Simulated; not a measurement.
# Sn2I2, a composed functional: a self-consistent calculation at fixed positions

Program: an electronic-structure code (development build), plane waves with its own PAW datasets. The cell is disordered. It was generated, and needn't be a real material.

## Input

Lengths are in Å, energies in eV and positions fractional. Keys for the starting density, mixing and convergence are left out.

```yaml
crystal:
  lattice:
    - [5.002368, 0.888132, 0.657212]
    - [0.292728, 6.407704, 0.614035]
    - [-0.377408, -0.549786, 5.198618]
  atoms:
    - { symbol: Sn, position: [0.59894, 0.066968, 0.877174] }
    - { symbol: Sn, position: [0.975432, 0.223817, 0.365438] }
    - { symbol: I, position: [0.087293, 0.581021, 0.889277] }
    - { symbol: I, position: [0.463785, 0.737869, 0.377541] }
kpoints:
  mp_grid: { grid: [4, 3, 4], shift: [0.5, 0.5, 0.0] }
magnetization:
  spin_polarized: false
scf:
  occupations: { method: fermi_dirac }
  lower_state_search: "off"
hamiltonian:
  pseudopotentials: { kind: paw }
  xc: { exchange: { rpbe: 0.73, slater: 0.27 }, correlation: pbe }
basis:
  ecutwfc: 420
```

## Result

- Free energy: -26872.5462 eV per cell, -6718.1365 eV per atom (its zero depends on the PAW datasets)
- Energy extrapolated to zero smearing: -26872.4716 eV per cell
- Valence electrons: 62
- k-points at the start of the run: 24
- Spin: not polarised

Electrons near each atom are the smooth valence density's integral over a sphere (radii in Å: Sn 1.40, I 1.40). The spheres may overlap, only waves up to 11 Å⁻¹ are summed, and the values aren't ionic charges.

| Atom | Electrons |
|---|---|
| Sn 1 | 11.89 |
| Sn 2 | 11.89 |
| I 3 | 14.99 |
| I 4 | 14.99 |

Long-wave Fourier components of the smooth valence density, as its integral over the cell times exp(-iG·r), in electrons:

| h k l | d, Å | Re | Im |
|---|---|---|---|
| 0 1 0 | 6.271 | -1.26 | 5.41 |
| 0 0 1 | 5.236 | 1.30 | -1.34 |
| 1 0 0 | 4.982 | 0.28 | -2.19 |
| 1 1 0 | 4.428 | -4.52 | -1.98 |
| 0 1 -1 | 4.064 | -2.58 | 0.56 |
| 0 1 1 | 3.975 | -2.00 | -1.96 |
| 1 0 1 | 3.689 | 3.77 | 2.38 |
| 1 0 -1 | 3.534 | 4.90 | -2.02 |
| 1 -1 0 | 3.526 | -22.0 | 22.7 |
| 1 1 1 | 3.418 | -37.0 | 15.2 |
| 1 1 -1 | 3.344 | 13.4 | 36.7 |
| 0 2 0 | 3.135 | -7.22 | -19.5 |
| 1 -1 1 | 2.985 | -0.76 | -21.9 |
| 1 2 0 | 2.980 | 1.42 | -2.09 |

This state isn't known to be the ground state.
